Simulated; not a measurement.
# Si4Ni4Ce2, PBE +U: a self-consistent calculation at fixed positions

Program: an electronic-structure code (development build), plane waves with its own PAW datasets. The cell is a known structure type with other elements put in, at an estimated volume. It was generated, and needn't be a real material.

## Input

Lengths are in Å, energies in eV and positions fractional. Keys for the starting density, mixing and convergence are left out.

```yaml
crystal:
  lattice:
    - [0.0, 4.07110991, 0.0]
    - [4.07110991, 0.0, 0.0]
    - [4.07111092, 4.07111092, -9.92295244]
  atoms:
    - { symbol: Si, position: [0.378, 0.378, 0.122], spin: 0.0 }
    - { symbol: Si, position: [0.378, 0.378, 0.622], spin: 0.0 }
    - { symbol: Si, position: [0.622, 0.622, 0.378], spin: 0.0 }
    - { symbol: Si, position: [0.622, 0.622, 0.878], spin: 0.0 }
    - { symbol: Ni, position: [0.75, 0.25, 0.25], spin: 2.0 }
    - { symbol: Ni, position: [0.75, 0.25, 0.75], spin: 2.0 }
    - { symbol: Ni, position: [0.25, 0.75, 0.25], spin: 2.0 }
    - { symbol: Ni, position: [0.25, 0.75, 0.75], spin: 2.0 }
    - { symbol: Ce, position: [0.0, 0.0, 0.0], spin: 1.0 }
    - { symbol: Ce, position: [0.0, 0.0, 0.5], spin: 1.0 }
kpoints:
  mp_grid: { grid: [5, 5, 2], shift: [0.0, 0.0, 0.5] }
magnetization:
  spin_polarized: true
scf:
  occupations: { method: gaussian, width: 0.175 }
hamiltonian:
  pseudopotentials: { kind: paw }
  xc: pbe
  hubbard:
    projectors: all-electron-ortho-atomic
    sites:
      - { species: Ce, l: f, u_eff: 5.08 }
      - { species: Ni, l: d, u_eff: 4.05 }
basis:
  ecutwfc: 420
```

## Result

- Free energy: -39051.6872 eV per cell, -3905.1687 eV per atom (its zero depends on the PAW datasets)
- Energy extrapolated to zero smearing: -39051.6465 eV per cell
- Valence electrons: 112
- k-points at the start of the run: 25 (the crystal's symmetry wasn't imposed)
- Spin: collinear
- Total spin moment of the cell: about 2.0 μB

Electrons near each atom are the smooth valence density's integral over a sphere (radii in Å: Si 1.40, Ni 1.38, Ce 1.40). The spheres may overlap, only waves up to 11 Å⁻¹ are summed, and the values aren't ionic charges. The spin moments are the program's own, from other spheres that don't overlap.

| Atom | Electrons | Spin moment, μB |
|---|---|---|
| Si 1 | 3.57 | 0.00 |
| Si 2 | 3.57 | 0.00 |
| Si 3 | 3.57 | 0.00 |
| Si 4 | 3.57 | 0.00 |
| Ni 5 | 17.83 | -0.01 |
| Ni 6 | 17.83 | 0.01 |
| Ni 7 | 17.83 | 0.01 |
| Ni 8 | 17.83 | -0.01 |
| Ce 9 | 9.36 | 0.97 |
| Ce 10 | 9.36 | 0.97 |

Long-wave Fourier components of the smooth valence density, as its integral over the cell times exp(-iG·r), in electrons:

| h k l | d, Å | Re | Im |
|---|---|---|---|
| 0 0 2 | 4.962 | -47.9 | 0.00 |
| 0 1 2 | 3.766 | 7.44 | 0.00 |
| 1 0 2 | 3.766 | 7.44 | 0.00 |
| 0 1 0 | 3.766 | 7.44 | 0.00 |
| 1 0 0 | 3.766 | 7.44 | 0.00 |
| 1 -1 0 | 2.879 | -41.5 | 0.00 |
| 1 1 2 | 2.879 | -41.5 | 0.00 |
| 0 1 4 | 2.567 | 8.27 | 0.00 |
| 1 0 4 | 2.567 | 8.27 | 0.00 |
| 0 1 -2 | 2.567 | 8.26 | 0.00 |
| 1 0 -2 | 2.567 | 8.26 | 0.00 |
| 1 1 4 | 2.490 | 55.7 | 0.00 |
| 1 -1 2 | 2.490 | 55.7 | 0.00 |
| 1 -1 -2 | 2.490 | 55.7 | 0.00 |

This state isn't known to be the ground state. An open f shell has many self-consistent states, and a run often ends in a higher one.
